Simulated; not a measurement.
# Zr2I6, revPBE: a self-consistent calculation at fixed positions

Program: an electronic-structure code (development build), plane waves with its own PAW datasets. The cell matches entry 5910008 of the Crystallography Open Database, at 1.033 times its volume per atom.

## Input

Lengths are in Å, energies in eV and positions fractional. Keys for the starting density, mixing and convergence are left out.

```yaml
crystal:
  lattice:
    - [3.664862, 6.347723, 0.0]
    - [-3.664862, 6.347723, 0.0]
    - [0.0, 0.0, 6.713016]
  atoms:
    - { symbol: Zr, position: [0.0, 0.0, 0.0] }
    - { symbol: Zr, position: [0.0, 0.0, 0.5] }
    - { symbol: I, position: [0.325, 0.675, 0.25] }
    - { symbol: I, position: [0.325, 0.0, 0.75] }
    - { symbol: I, position: [0.0, 0.325, 0.25] }
    - { symbol: I, position: [0.675, 0.325, 0.75] }
    - { symbol: I, position: [0.675, 0.0, 0.25] }
    - { symbol: I, position: [0.0, 0.675, 0.75] }
kpoints:
  mp_grid: { grid: [3, 3, 3], shift: [0.0, 0.0, 0.5] }
magnetization:
  spin_polarized: false
scf:
  occupations: { method: fermi_dirac }
  lower_state_search: "off"
hamiltonian:
  pseudopotentials: { kind: paw }
  xc: revpbe
basis:
  ecutwfc: 420
```

## Result

- Free energy: -53501.4754 eV per cell, -6687.6844 eV per atom (its zero depends on the PAW datasets)
- Energy extrapolated to zero smearing: -53501.3756 eV per cell
- Valence electrons: 126
- k-points at the start of the run: 6
- Spin: not polarised

Electrons near each atom are the smooth valence density's integral over a sphere (radii in Å: Zr 1.40, I 1.40). The spheres may overlap, only waves up to 11 Å⁻¹ are summed, and the values aren't ionic charges.

| Atom | Electrons |
|---|---|
| Zr 1 | 9.93 |
| Zr 2 | 9.93 |
| I 3 | 15.13 |
| I 4 | 15.13 |
| I 5 | 15.13 |
| I 6 | 15.13 |
| I 7 | 15.13 |
| I 8 | 15.13 |

Long-wave Fourier components of the smooth valence density, as its integral over the cell times exp(-iG·r), in electrons:

| h k l | d, Å | Re | Im |
|---|---|---|---|
| 0 1 0 | 6.348 | 22.5 | 0.00 |
| 1 0 0 | 6.348 | 22.5 | 0.00 |
| 1 1 0 | 6.348 | 22.5 | 0.00 |
| 1 2 0 | 3.665 | -20.8 | 0.00 |
| 1 -1 0 | 3.665 | -20.8 | 0.00 |
| 2 1 0 | 3.665 | -20.8 | 0.00 |
| 0 0 2 | 3.357 | -53.5 | 0.00 |
| 1 2 1 | 3.217 | 55.5 | 0.00 |
| 1 2 -1 | 3.217 | -55.5 | 0.00 |
| 1 -1 1 | 3.217 | 55.5 | 0.00 |
| 1 -1 -1 | 3.217 | -55.5 | 0.00 |
| 2 1 1 | 3.217 | -55.5 | 0.00 |
| 2 1 -1 | 3.217 | 55.5 | 0.00 |
| 0 2 0 | 3.174 | 8.58 | 0.00 |

This state isn't known to be the ground state.
